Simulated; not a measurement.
# I2Ho2O2, PBE +U: a self-consistent calculation at fixed positions

Program: an electronic-structure code (development build), plane waves with its own PAW datasets. The cell is a known structure type with other elements put in, at an estimated volume. It was generated, and needn't be a real material.

## Input

Lengths are in Å, energies in eV and positions fractional. Keys for the starting density, mixing and convergence are left out.

```yaml
crystal:
  lattice:
    - [4.02120732, 0.0, 0.0]
    - [0.0, 4.02120732, 0.0]
    - [0.0, 0.0, 9.22742221]
  atoms:
    - { symbol: I, position: [0.25, 0.25, 0.649] }
    - { symbol: I, position: [0.75, 0.75, 0.351] }
    - { symbol: Ho, position: [0.25, 0.25, 0.206], spin: 4.0 }
    - { symbol: Ho, position: [0.75, 0.75, 0.794], spin: 4.0 }
    - { symbol: O, position: [0.75, 0.25, 0.0] }
    - { symbol: O, position: [0.25, 0.75, 0.0] }
kpoints:
  mp_grid: { grid: [5, 5, 2], shift: [0.0, 0.0, 0.0] }
magnetization:
  spin_polarized: true
scf:
  occupations: { method: gaussian, width: 0.0172 }
hamiltonian:
  pseudopotentials: { kind: paw }
  xc: pbe
  hubbard:
    projectors: all-electron-ortho-atomic
    sites: [{ species: Ho, l: f, u: 3.18, j: 0.94 }]
basis:
  ecutwfc: 420
```

## Result

- Free energy: -38804.8688 eV per cell, -6467.4781 eV per atom (its zero depends on the PAW datasets)
- Energy extrapolated to zero smearing: -38804.8683 eV per cell
- Valence electrons: 88
- k-points at the start of the run: 26 (the crystal's symmetry wasn't imposed)
- Spin: collinear
- Total spin moment of the cell: about 8.0 μB

Electrons near each atom are the smooth valence density's integral over a sphere (radii in Å: I 1.40, Ho 1.40, O 0.95). The spheres may overlap, only waves up to 11 Å⁻¹ are summed, and the values aren't ionic charges. The spin moments are the program's own, from other spheres that don't overlap.

| Atom | Electrons | Spin moment, μB |
|---|---|---|
| I 1 | 15.21 | -0.01 |
| I 2 | 15.21 | -0.01 |
| Ho 3 | 18.72 | 3.43 |
| Ho 4 | 18.72 | 3.43 |
| O 5 | 5.37 | 0.58 |
| O 6 | 5.37 | 0.58 |

Long-wave Fourier components of the smooth valence density, as its integral over the cell times exp(-iG·r), in electrons:

| h k l | d, Å | Re | Im |
|---|---|---|---|
| 0 0 1 | 9.227 | 3.79 | 0.00 |
| 0 0 2 | 4.614 | -25.5 | 0.00 |
| 0 1 1 | 3.686 | -10.2 | 0.00 |
| 0 1 -1 | 3.686 | 10.2 | 0.00 |
| 1 0 1 | 3.686 | -10.2 | 0.00 |
| 1 0 -1 | 3.686 | 10.2 | 0.00 |
| 0 0 3 | 3.076 | 8.43 | 0.00 |
| 0 1 2 | 3.031 | -33.8 | 0.00 |
| 0 1 -2 | 3.031 | 33.8 | 0.00 |
| 1 0 2 | 3.031 | -33.8 | 0.00 |
| 1 0 -2 | 3.031 | 33.8 | 0.00 |
| 1 1 0 | 2.843 | -36.8 | 0.00 |
| 1 -1 0 | 2.843 | 36.8 | 0.00 |
| 1 1 1 | 2.717 | 12.3 | 0.00 |

This state isn't known to be the ground state. An open f shell has many self-consistent states, and a run often ends in a higher one.
